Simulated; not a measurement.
# CdZnP2Ca, PBE: a self-consistent calculation at fixed positions

Program: an electronic-structure code (development build), plane waves with its own PAW datasets. The cell is a crystal's, with a point defect. It was generated, and needn't be a real material.

## Input

Lengths are in Å, energies in eV and positions fractional. Keys for the starting density, mixing and convergence are left out.

```yaml
crystal:
  lattice:
    - [2.158707, 3.723413, -0.015052]
    - [-2.145778, 3.715948, -0.010801]
    - [-0.007197, -0.02527, 7.258147]
  atoms:
    - { symbol: Cd, position: [0.343186, 0.320461, 0.643379] }
    - { symbol: Zn, position: [0.688192, 0.656884, 0.354907] }
    - { symbol: P, position: [0.331402, 0.328822, 0.262795] }
    - { symbol: P, position: [0.678288, 0.67735, 0.738347] }
    - { symbol: Ca, position: [0.993292, 0.021237, 0.000649] }
kpoints:
  mp_grid: { grid: [5, 5, 3], shift: [0.5, 0.5, 0.0] }
magnetization:
  spin_polarized: false
scf:
  occupations: { method: methfessel_paxton, width: 0.0409 }
hamiltonian:
  pseudopotentials: { kind: paw }
  xc: pbe
basis:
  ecutwfc: 420
```

## Result

- Free energy: -14904.5761 eV per cell, -2980.9152 eV per atom (its zero depends on the PAW datasets)
- Energy extrapolated to zero smearing: -14904.5761 eV per cell
- Valence electrons: 52
- k-points at the start of the run: 38
- Spin: not polarised

Electrons near each atom are the smooth valence density's integral over a sphere (radii in Å: Cd 1.40, Zn 1.40, P 1.39, Ca 1.40). The spheres may overlap, only waves up to 11 Å⁻¹ are summed, and the values aren't ionic charges.

| Atom | Electrons |
|---|---|
| Cd 1 | 18.82 |
| Zn 2 | 11.09 |
| P 3 | 4.45 |
| P 4 | 4.51 |
| Ca 5 | 8.34 |

Long-wave Fourier components of the smooth valence density, as its integral over the cell times exp(-iG·r), in electrons:

| h k l | d, Å | Re | Im |
|---|---|---|---|
| 0 0 1 | 7.258 | -10.2 | 5.67 |
| 1 0 0 | 3.731 | -7.90 | -3.70 |
| 0 1 0 | 3.720 | -7.65 | -6.78 |
| 1 1 0 | 3.720 | -9.68 | 4.86 |
| 0 0 2 | 3.629 | -4.41 | -5.71 |
| 1 0 -1 | 3.325 | 1.24 | 6.13 |
| 1 1 -1 | 3.320 | 25.6 | -1.64 |
| 0 1 -1 | 3.313 | 0.86 | 3.61 |
| 1 0 1 | 3.312 | 25.0 | -0.80 |
| 0 1 1 | 3.308 | 24.9 | 1.81 |
| 1 1 1 | 3.301 | 1.96 | -5.74 |
| 1 0 -2 | 2.608 | 24.8 | -2.95 |
| 1 1 -2 | 2.607 | -7.17 | -3.12 |
| 0 1 -2 | 2.600 | 24.8 | -0.64 |

This state isn't known to be the ground state.
